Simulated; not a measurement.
# SmCu2Ta, PBE: a self-consistent calculation at fixed positions

Program: an electronic-structure code (development build), plane waves with its own PAW datasets. The cell is a known structure type with other elements put in, then strained and with its atoms displaced. It was generated, and needn't be a real material.

## Input

Lengths are in Å, energies in eV and positions fractional. Keys for the starting density, mixing and convergence are left out.

```yaml
crystal:
  lattice:
    - [-0.180799, 3.275318, 3.201923]
    - [3.126109, -0.04417, 3.065294]
    - [3.233369, 3.245949, -0.151431]
  atoms:
    - { symbol: Sm, position: [0.491606, 0.463404, 0.536182] }
    - { symbol: Cu, position: [0.285331, 0.240154, 0.226685] }
    - { symbol: Cu, position: [0.755819, 0.67571, 0.792733] }
    - { symbol: Ta, position: [0.954635, 0.015469, 0.026993] }
kpoints:
  mp_grid: { grid: [5, 5, 5], shift: [0.0, 0.5, 0.5] }
magnetization:
  spin_polarized: false
scf:
  occupations: { method: fermi_dirac }
  lower_state_search: "off"
hamiltonian:
  pseudopotentials: { kind: paw }
  xc: pbe
basis:
  ecutwfc: 420
```

## Result

- Free energy: -31421.3280 eV per cell, -7855.3320 eV per atom (its zero depends on the PAW datasets)
- Energy extrapolated to zero smearing: -31420.9694 eV per cell
- Valence electrons: 67
- k-points at the start of the run: 63
- Spin: not polarised

Electrons near each atom are the smooth valence density's integral over a sphere (radii in Å: Sm 1.40, Cu 1.40, Ta 1.40). The spheres may overlap, only waves up to 11 Å⁻¹ are summed, and the values aren't ionic charges.

| Atom | Electrons |
|---|---|
| Sm 1 | 13.97 |
| Cu 2 | 18.77 |
| Cu 3 | 18.82 |
| Ta 4 | 11.12 |

Long-wave Fourier components of the smooth valence density, as its integral over the cell times exp(-iG·r), in electrons:

| h k l | d, Å | Re | Im |
|---|---|---|---|
| 1 0 0 | 3.889 | -5.65 | 2.21 |
| 0 0 1 | 3.844 | 4.40 | 0.60 |
| 0 1 0 | 3.675 | -8.22 | -4.84 |
| 1 1 1 | 3.609 | 0.46 | -0.21 |
| 1 0 1 | 3.282 | -13.1 | 4.92 |
| 0 1 1 | 3.260 | -13.3 | -8.02 |
| 1 1 0 | 3.200 | -12.7 | 0.02 |
| 1 0 -1 | 2.392 | 35.1 | 2.22 |
| 1 -1 0 | 2.340 | 33.8 | -9.12 |
| 0 1 -1 | 2.298 | 31.8 | 10.4 |
| 1 1 2 | 2.287 | 35.3 | -1.40 |
| 2 1 1 | 2.284 | 34.9 | 0.62 |
| 1 2 1 | 2.188 | 31.5 | 9.04 |
| 1 -1 -1 | 2.026 | -0.05 | 0.88 |

This state isn't known to be the ground state.
